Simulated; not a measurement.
# Al2Ge2Na2, a composed functional: a self-consistent calculation at fixed positions

Program: an electronic-structure code (development build), plane waves with its own PAW datasets. The cell is a known structure type with other elements put in, at an estimated volume. It was generated, and needn't be a real material.

## Input

Lengths are in Å, energies in eV and positions fractional. Keys for the starting density, mixing and convergence are left out.

```yaml
crystal:
  lattice:
    - [4.167053, 0.0, 0.0]
    - [0.0, 4.167053, 0.0]
    - [0.0, 0.0, 7.4362]
  atoms:
    - { symbol: Al, position: [0.75, 0.25, 0.0] }
    - { symbol: Al, position: [0.25, 0.75, 0.0] }
    - { symbol: Ge, position: [0.25, 0.25, 0.223] }
    - { symbol: Ge, position: [0.75, 0.75, 0.777] }
    - { symbol: Na, position: [0.25, 0.25, 0.622] }
    - { symbol: Na, position: [0.75, 0.75, 0.378] }
kpoints:
  mp_grid: { grid: [3, 3, 2], shift: [0, 0, 0] }
magnetization:
  spin_polarized: false
scf:
  occupations: { method: gaussian, width: 0.2632 }
hamiltonian:
  pseudopotentials: { kind: paw }
  xc: { preset: r2scan0, exx: 0.116 }
basis:
  ecutwfc: 500
```

## Result

The hybrid ran on the mesh above. Its free energy and density were then corrected to a 4×4×3 mesh, by adding the change that an r2SCAN run showed between the two meshes.

- Free energy: -12663.7972 eV per cell, -2110.6329 eV per atom (its zero depends on the PAW datasets)
- Valence electrons: 52
- k-points at the start of the run: 6
- Spin: not polarised

Electrons near each atom are the smooth valence density's integral over a sphere (radii in Å: Al 1.40, Ge 1.40, Na 1.40). The spheres may overlap, only waves up to 11 Å⁻¹ are summed, and the values aren't ionic charges.

| Atom | Electrons |
|---|---|
| Al 1 | 2.08 |
| Al 2 | 2.08 |
| Ge 3 | 13.02 |
| Ge 4 | 13.02 |
| Na 5 | 8.27 |
| Na 6 | 8.27 |

Long-wave Fourier components of the smooth valence density, as its integral over the cell times exp(-iG·r), in electrons:

| h k l | d, Å | Re | Im |
|---|---|---|---|
| 0 0 1 | 7.436 | -3.01 | 0.00 |
| 0 0 2 | 3.718 | -18.1 | 0.00 |
| 0 1 1 | 3.635 | -11.4 | 0.00 |
| 0 1 -1 | 3.635 | 11.4 | 0.00 |
| 1 0 1 | 3.635 | -11.4 | 0.00 |
| 1 0 -1 | 3.635 | 11.4 | 0.00 |
| 1 1 0 | 2.947 | -31.6 | 0.00 |
| 1 -1 0 | 2.947 | 31.6 | 0.00 |
| 0 1 2 | 2.774 | -19.0 | 0.00 |
| 0 1 -2 | 2.774 | 19.0 | 0.00 |
| 1 0 2 | 2.774 | -19.0 | 0.00 |
| 1 0 -2 | 2.774 | 19.0 | 0.00 |
| 1 1 1 | 2.739 | 6.73 | 0.00 |
| 1 1 -1 | 2.739 | 6.73 | 0.00 |

This state isn't known to be the ground state.
